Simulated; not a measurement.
# Mo4S7Li5, PBE: a self-consistent calculation at fixed positions

Program: an electronic-structure code (development build), plane waves with its own PAW datasets. The system is an isolated atom, molecule or cluster in a periodic box.

## Input

Lengths are in Å, energies in eV and positions fractional. Keys for the starting density, mixing and convergence are left out.

```yaml
crystal:
  lattice:
    - [18.111219, 0.0, 0.0]
    - [0.0, 16.197821, 0.0]
    - [0.0, 0.0, 15.061886]
  atoms:
    - { symbol: Mo, position: [0.51145534, 0.448956894, 0.415259886] }
    - { symbol: S, position: [0.461834997, 0.55855164, 0.337939268] }
    - { symbol: Mo, position: [0.643489779, 0.358057947, 0.437249675] }
    - { symbol: S, position: [0.532724147, 0.3316362, 0.496271207] }
    - { symbol: Li, position: [0.427952675, 0.301157378, 0.472762527] }
    - { symbol: S, position: [0.630100779, 0.463032596, 0.323870019] }
    - { symbol: Mo, position: [0.578243677, 0.434110476, 0.586513544] }
    - { symbol: Li, position: [0.730659025, 0.507002192, 0.364136397] }
    - { symbol: Mo, position: [0.441689832, 0.522278709, 0.572232638] }
    - { symbol: S, position: [0.555282405, 0.555873003, 0.513498501] }
    - { symbol: S, position: [0.461233456, 0.429758269, 0.676129981] }
    - { symbol: Li, position: [0.361991559, 0.38390113, 0.635750354] }
    - { symbol: Li, position: [0.66173133, 0.585584487, 0.52386511] }
    - { symbol: S, position: [0.269340975, 0.334013999, 0.60550436] }
    - { symbol: S, position: [0.420420694, 0.647978561, 0.521646898] }
    - { symbol: Li, position: [0.502035589, 0.698842622, 0.554209037] }
kpoints:
  mp_grid: { grid: [1, 1, 1], shift: [0.0, 0.0, 0.0] }
magnetization:
  spin_polarized: false
scf:
  occupations: { method: gaussian, width: 0.0337 }
  lower_state_search: "off"
hamiltonian:
  pseudopotentials: { kind: paw }
  xc: pbe
total_charge: 1
basis:
  ecutwfc: 420
```

## Result

- Free energy: -27150.2983 eV per cell, -1696.8936 eV per atom (its zero depends on the PAW datasets)
- Energy extrapolated to zero smearing: -27150.2801 eV per cell
- Valence electrons: 112
- k-points at the start of the run: 1
- Spin: not polarised

Electrons near each atom are the smooth valence density's integral over a sphere (radii in Å: Mo 1.40, S 1.32, Li 1.40). The spheres may overlap, only waves up to 11 Å⁻¹ are summed, and the values aren't ionic charges.

| Atom | Electrons |
|---|---|
| Mo 1 | 12.77 |
| S 2 | 5.15 |
| Mo 3 | 12.62 |
| S 4 | 5.87 |
| Li 5 | 2.84 |
| S 6 | 5.34 |
| Mo 7 | 12.76 |
| Li 8 | 2.79 |
| Mo 9 | 12.90 |
| S 10 | 5.75 |
| S 11 | 5.53 |
| Li 12 | 3.73 |
| Li 13 | 2.87 |
| S 14 | 5.06 |
| S 15 | 5.54 |
| Li 16 | 3.44 |

Long-wave Fourier components of the smooth valence density, as its integral over the cell times exp(-iG·r), in electrons:

| h k l | d, Å | Re | Im |
|---|---|---|---|
| 1 0 0 | 18.111 | -88.5 | 10.4 |
| 0 1 0 | 16.198 | -87.9 | -24.2 |
| 0 0 1 | 15.062 | -89.8 | 1.63 |
| 1 1 0 | 12.074 | 77.3 | 4.26 |
| 1 -1 0 | 12.074 | 64.7 | -25.0 |
| 1 0 1 | 11.581 | 85.5 | -10.4 |
| 1 0 -1 | 11.581 | 57.5 | -7.69 |
| 0 1 1 | 11.030 | 70.2 | 18.8 |
| 0 1 -1 | 11.030 | 68.1 | 19.2 |
| 1 1 1 | 9.421 | -71.9 | -9.09 |
| 1 1 -1 | 9.421 | -52.9 | 3.10 |
| 1 -1 1 | 9.421 | -60.8 | 28.4 |
| 1 -1 -1 | 9.421 | -39.3 | 11.8 |
| 2 0 0 | 9.056 | 43.2 | -15.1 |

This state isn't known to be the ground state.
